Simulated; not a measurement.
# O10V4Li2, a composed functional: a self-consistent calculation at fixed positions

Program: an electronic-structure code (development build), plane waves with its own PAW datasets. The cell matches entry 1529744 of the Crystallography Open Database, at 1.000 times its volume per atom.

## Input

Lengths are in Å, energies in eV and positions fractional. Keys for the starting density, mixing and convergence are left out.

```yaml
crystal:
  lattice:
    - [-11.2423, 0.0, 0.0]
    - [0.0, -4.9527, 1.8009]
    - [0.0, 4.9527, 1.8009]
  atoms:
    - { symbol: O, position: [0.8731, 0.9536, 0.0464] }
    - { symbol: O, position: [0.1269, 0.0464, 0.9536] }
    - { symbol: O, position: [0.3731, 0.0464, 0.9536] }
    - { symbol: O, position: [0.6269, 0.9536, 0.0464] }
    - { symbol: V, position: [0.599, 0.794, 0.206] }
    - { symbol: V, position: [0.401, 0.206, 0.794] }
    - { symbol: V, position: [0.099, 0.206, 0.794] }
    - { symbol: V, position: [0.901, 0.794, 0.206] }
    - { symbol: O, position: [0.9271, 0.2374, 0.7626] }
    - { symbol: O, position: [0.0729, 0.7626, 0.2374] }
    - { symbol: O, position: [0.4271, 0.7626, 0.2374] }
    - { symbol: O, position: [0.5729, 0.2374, 0.7626] }
    - { symbol: Li, position: [0.25, 0.891, 0.109] }
    - { symbol: Li, position: [0.75, 0.109, 0.891] }
    - { symbol: O, position: [0.75, 0.7145, 0.2855] }
    - { symbol: O, position: [0.25, 0.2855, 0.7145] }
kpoints:
  mp_grid: { grid: [2, 5, 5], shift: [0.5, 0.5, 0.5] }
magnetization:
  spin_polarized: false
scf:
  occupations: { method: cold, width: 0.0203 }
  lower_state_search: "off"
hamiltonian:
  pseudopotentials: { kind: paw }
  xc: { exchange: r2scan, correlation: pbesol }
basis:
  ecutwfc: 500
```

## Result

- Free energy: -17807.6764 eV per cell, -1112.9798 eV per atom (its zero depends on the PAW datasets)
- Energy extrapolated to zero smearing: -17807.6757 eV per cell
- Valence electrons: 118
- k-points at the start of the run: 9
- Spin: not polarised

Electrons near each atom are the smooth valence density's integral over a sphere (radii in Å: O 0.95, V 1.40, Li 1.40). The spheres may overlap, only waves up to 11 Å⁻¹ are summed, and the values aren't ionic charges.

| Atom | Electrons |
|---|---|
| O 1 | 5.74 |
| O 2 | 5.74 |
| O 3 | 5.74 |
| O 4 | 5.74 |
| V 5 | 14.03 |
| V 6 | 14.03 |
| V 7 | 14.03 |
| V 8 | 14.03 |
| O 9 | 5.83 |
| O 10 | 5.83 |
| O 11 | 5.83 |
| O 12 | 5.83 |
| Li 13 | 3.08 |
| Li 14 | 3.08 |
| O 15 | 5.78 |
| O 16 | 5.78 |

Long-wave Fourier components of the smooth valence density, as its integral over the cell times exp(-iG·r), in electrons:

| h k l | d, Å | Re | Im |
|---|---|---|---|
| 2 0 0 | 5.621 | 11.0 | 0.00 |
| 0 1 -1 | 4.953 | -48.0 | 0.00 |
| 1 1 -1 | 4.532 | -10.4 | 0.00 |
| 1 -1 1 | 4.532 | 10.4 | 0.00 |
| 2 1 -1 | 3.716 | -14.2 | 0.00 |
| 2 -1 1 | 3.716 | -14.2 | 0.00 |
| 0 0 1 | 3.385 | 30.5 | 0.00 |
| 0 1 0 | 3.385 | 30.5 | 0.00 |
| 1 0 1 | 3.241 | 21.5 | 0.00 |
| 1 0 -1 | 3.241 | -21.5 | 0.00 |
| 1 1 0 | 3.241 | -21.5 | 0.00 |
| 1 -1 0 | 3.241 | 21.5 | 0.00 |
| 3 1 -1 | 2.988 | -28.0 | 0.00 |
| 3 -1 1 | 2.988 | 28.0 | 0.00 |

This state isn't known to be the ground state.
